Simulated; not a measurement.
# O3CuZr2, PBEsol +U with spin-orbit coupling: a self-consistent calculation at fixed positions

Program: an electronic-structure code (development build), plane waves with its own PAW datasets. The cell is a known structure type with other elements put in, at an estimated volume. It was generated, and needn't be a real material.

## Input

Lengths are in Å, energies in eV and positions fractional. Keys for the starting density, mixing and convergence are left out.

```yaml
crystal:
  lattice:
    - [3.11451662, 0.0, 0.0]
    - [0.0, 3.11451662, 0.0]
    - [0.0, 0.0, 6.82587145]
  atoms:
    - { symbol: O, position: [0.5, 0.5, 0.0] }
    - { symbol: Cu, position: [0.0, 0.0, 0.0], spin: 1, spin_axis: [0.0, 0.0, 1.0] }
    - { symbol: Zr, position: [0.0, 0.5, 0.734] }
    - { symbol: Zr, position: [0.5, 0.0, 0.266] }
    - { symbol: O, position: [0.0, 0.5, 0.382] }
    - { symbol: O, position: [0.5, 0.0, 0.618] }
kpoints:
  mp_grid: { grid: [6, 6, 3], shift: [0.0, 0.0, 0.5] }
magnetization:
  noncollinear: true
  spin_orbit: true
scf:
  occupations: { method: gaussian, width: 0.0632 }
hamiltonian:
  pseudopotentials: { kind: paw_fr }
  xc: pbesol
  hubbard:
    projectors: all-electron-ortho-atomic
    sites: [{ species: Cu, l: d, u_eff: 4.35 }]
basis:
  ecutwfc: 420
```

## Result

- Free energy: -16532.9265 eV per cell, -2755.4877 eV per atom (its zero depends on the PAW datasets)
- Energy extrapolated to zero smearing: -16532.9232 eV per cell
- Valence electrons: 61
- k-points at the start of the run: 23
- Spin: spinor wavefunctions
- Total spin moment of the cell: about (0.0, 0.0, 0.7) μB

Electrons near each atom are the smooth valence density's integral over a sphere (radii in Å: O 0.95, Cu 1.40, Zr 1.40). The spheres may overlap, only waves up to 11 Å⁻¹ are summed, and the values aren't ionic charges. The spin moments are the program's own, under a smooth weight round each atom that overlaps its neighbours', so an atom can show some of a neighbour's spin and they needn't add up to the total.

| Atom | Electrons | Spin moment (x, y, z), μB |
|---|---|---|
| O 1 | 5.67 | 0.00, 0.00, 0.06 |
| Cu 2 | 19.44 | 0.00, 0.00, 0.14 |
| Zr 3 | 10.24 | 0.00, 0.00, 0.15 |
| Zr 4 | 10.24 | 0.00, 0.00, 0.15 |
| O 5 | 5.65 | 0.00, 0.00, 0.04 |
| O 6 | 5.65 | 0.00, 0.00, 0.04 |

Eigenvalues of the Hubbard occupation matrices (spin and orbital together):

- Cu 2 3d: 0.96 0.96 0.96 0.96 0.96 0.97 0.98 0.98 0.99 0.99

Long-wave Fourier components of the smooth valence density, as its integral over the cell times exp(-iG·r), in electrons:

| h k l | d, Å | Re | Im |
|---|---|---|---|
| 0 0 1 | 6.826 | 13.2 | 0.00 |
| 0 0 2 | 3.413 | 7.64 | 0.00 |
| 0 1 0 | 3.115 | 10.6 | 0.00 |
| 1 0 0 | 3.115 | 10.6 | 0.00 |
| 0 1 1 | 2.833 | 10.0 | -5.18 |
| 0 1 -1 | 2.833 | 10.0 | 5.18 |
| 1 0 1 | 2.833 | 10.0 | 5.18 |
| 1 0 -1 | 2.833 | 10.0 | -5.18 |
| 0 1 2 | 2.301 | 8.99 | -5.48 |
| 0 1 -2 | 2.301 | 8.99 | 5.48 |
| 1 0 2 | 2.301 | 8.99 | 5.48 |
| 1 0 -2 | 2.301 | 8.99 | -5.48 |
| 0 0 3 | 2.275 | 22.6 | 0.00 |
| 1 1 0 | 2.202 | 1.39 | 0.00 |

This state isn't known to be the ground state.
